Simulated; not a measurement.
# Hf2I6Pt, a composed functional: a self-consistent calculation at fixed positions

Program: an electronic-structure code (development build), plane waves with its own PAW datasets. The cell is a known structure type with other elements put in, then strained and with its atoms displaced. It was generated, and needn't be a real material.

## Input

Lengths are in Å, energies in eV and positions fractional. Keys for the starting density, mixing and convergence are left out.

```yaml
crystal:
  lattice:
    - [0.006762, 5.38941, 5.406526]
    - [5.347932, 0.024926, 5.388363]
    - [5.382397, 5.405711, -0.009539]
  atoms:
    - { symbol: Hf, position: [0.250284, 0.252045, 0.268013] }
    - { symbol: Hf, position: [0.746044, 0.771842, 0.742744] }
    - { symbol: I, position: [0.274603, 0.253081, 0.737164] }
    - { symbol: I, position: [0.777149, 0.780633, 0.233963] }
    - { symbol: I, position: [0.787192, 0.216264, 0.237477] }
    - { symbol: I, position: [0.274385, 0.767543, 0.763095] }
    - { symbol: I, position: [0.259666, 0.761989, 0.250078] }
    - { symbol: I, position: [0.741303, 0.253265, 0.734067] }
    - { symbol: Pt, position: [0.99375, 0.023913, 0.972912] }
kpoints:
  mp_grid: { grid: [3, 3, 3], shift: [0.0, 0.0, 0.5] }
magnetization:
  spin_polarized: false
scf:
  occupations: { method: fermi_dirac, width: 0.0107 }
  lower_state_search: "off"
hamiltonian:
  pseudopotentials: { kind: paw }
  xc: { exchange: { slater: 0.52, b88: 0.48 }, correlation: pbesol }
basis:
  ecutwfc: 420
```

## Result

- Free energy: -88045.4860 eV per cell, -9782.8318 eV per atom (its zero depends on the PAW datasets)
- Energy extrapolated to zero smearing: -88045.4823 eV per cell
- Valence electrons: 172
- k-points at the start of the run: 14
- Spin: not polarised

Electrons near each atom are the smooth valence density's integral over a sphere (radii in Å: Hf 1.40, I 1.40, Pt 1.40). The spheres may overlap, only waves up to 11 Å⁻¹ are summed, and the values aren't ionic charges.

| Atom | Electrons |
|---|---|
| Hf 1 | 23.39 |
| Hf 2 | 23.40 |
| I 3 | 15.01 |
| I 4 | 15.09 |
| I 5 | 15.11 |
| I 6 | 15.08 |
| I 7 | 15.00 |
| I 8 | 15.03 |
| Pt 9 | 17.28 |

Long-wave Fourier components of the smooth valence density, as its integral over the cell times exp(-iG·r), in electrons:

| h k l | d, Å | Re | Im |
|---|---|---|---|
| 0 0 1 | 6.239 | 13.1 | 2.73 |
| 1 1 1 | 6.224 | 21.5 | -0.54 |
| 1 0 0 | 6.214 | 14.9 | 0.30 |
| 0 1 0 | 6.186 | 26.5 | -2.62 |
| 1 1 0 | 5.402 | -0.39 | 3.17 |
| 1 0 1 | 5.385 | -1.60 | -4.65 |
| 0 1 1 | 5.362 | 0.02 | 3.41 |
| 2 1 1 | 3.817 | 28.0 | -1.78 |
| 1 0 -1 | 3.815 | 29.2 | 9.38 |
| 1 1 2 | 3.814 | 28.5 | -1.97 |
| 0 1 -1 | 3.811 | 27.4 | 2.55 |
| 1 2 1 | 3.796 | 30.0 | -0.34 |
| 1 -1 0 | 3.785 | 28.5 | 9.08 |
| 1 1 -1 | 3.260 | 13.6 | -2.49 |

This state isn't known to be the ground state.
